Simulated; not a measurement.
# V2Cu2Li2O8, PBE: a self-consistent calculation at fixed positions

Program: an electronic-structure code (development build), plane waves with its own PAW datasets. The cell is strained, with displaced atoms. It was generated, and needn't be a real material.

## Input

Lengths are in Å, energies in eV and positions fractional. Keys for the starting density, mixing and convergence are left out.

```yaml
crystal:
  lattice:
    - [-0.003916, 5.8673, -0.005813]
    - [5.70783, -0.00381, 0.006671]
    - [2.846793, 2.936123, -4.40968]
  atoms:
    - { symbol: V, position: [0.646161, 0.38374, 0.219024] }
    - { symbol: V, position: [0.363848, 0.623999, 0.759302] }
    - { symbol: Cu, position: [0.997329, 0.01685, 0.990457] }
    - { symbol: Cu, position: [0.499163, 0.997407, 0.018002] }
    - { symbol: Li, position: [0.989842, 0.980717, 0.521953] }
    - { symbol: Li, position: [0.969233, 0.479321, 0.517944] }
    - { symbol: O, position: [0.261928, 0.274733, 0.472284] }
    - { symbol: O, position: [0.733719, 0.278061, 0.485785] }
    - { symbol: O, position: [0.753413, 0.736896, 0.520557] }
    - { symbol: O, position: [0.241959, 0.736027, 0.517943] }
    - { symbol: O, position: [0.230347, 0.207405, 0.01963] }
    - { symbol: O, position: [0.254702, 0.762254, 0.010915] }
    - { symbol: O, position: [0.740053, 0.232919, 0.988277] }
    - { symbol: O, position: [0.785803, 0.770734, 0.99281] }
kpoints:
  mp_grid: { grid: [4, 4, 4], shift: [0.0, 0.0, 0.0] }
magnetization:
  spin_polarized: false
scf:
  occupations: { method: fermi_dirac }
  lower_state_search: "off"
hamiltonian:
  pseudopotentials: { kind: paw }
  xc: pbe
basis:
  ecutwfc: 420
```

## Result

- Free energy: -24027.2662 eV per cell, -1716.2333 eV per atom (its zero depends on the PAW datasets)
- Energy extrapolated to zero smearing: -24027.1508 eV per cell
- Valence electrons: 118
- k-points at the start of the run: 36
- Spin: not polarised

Electrons near each atom are the smooth valence density's integral over a sphere (radii in Å: V 1.40, Cu 1.40, Li 1.40, O 0.95). The spheres may overlap, only waves up to 11 Å⁻¹ are summed, and the values aren't ionic charges.

| Atom | Electrons |
|---|---|
| V 1 | 13.42 |
| V 2 | 12.98 |
| Cu 3 | 19.19 |
| Cu 4 | 19.05 |
| Li 5 | 3.36 |
| Li 6 | 3.60 |
| O 7 | 5.57 |
| O 8 | 5.63 |
| O 9 | 5.58 |
| O 10 | 5.63 |
| O 11 | 5.64 |
| O 12 | 5.63 |
| O 13 | 5.75 |
| O 14 | 5.69 |

Long-wave Fourier components of the smooth valence density, as its integral over the cell times exp(-iG·r), in electrons:

| h k l | d, Å | Re | Im |
|---|---|---|---|
| 1 0 1 | 4.890 | 9.52 | 3.60 |
| 1 0 0 | 4.881 | -7.80 | 1.10 |
| 0 1 0 | 4.797 | 18.6 | -0.88 |
| 0 1 1 | 4.787 | 20.3 | -2.91 |
| 0 0 1 | 4.410 | 30.6 | -0.65 |
| 1 -1 0 | 4.094 | -1.33 | -0.73 |
| 1 1 1 | 4.088 | 0.11 | 1.05 |
| 1 -1 1 | 3.005 | -16.6 | 3.10 |
| 1 1 0 | 2.999 | 16.6 | -1.58 |
| 1 1 2 | 2.998 | -15.8 | 3.04 |
| 1 -1 -1 | 2.996 | 15.8 | -0.77 |
| 2 0 1 | 2.934 | 9.14 | 0.75 |
| 0 2 1 | 2.854 | 40.6 | -5.86 |
| 1 0 2 | 2.631 | 14.4 | 5.52 |

This state isn't known to be the ground state.
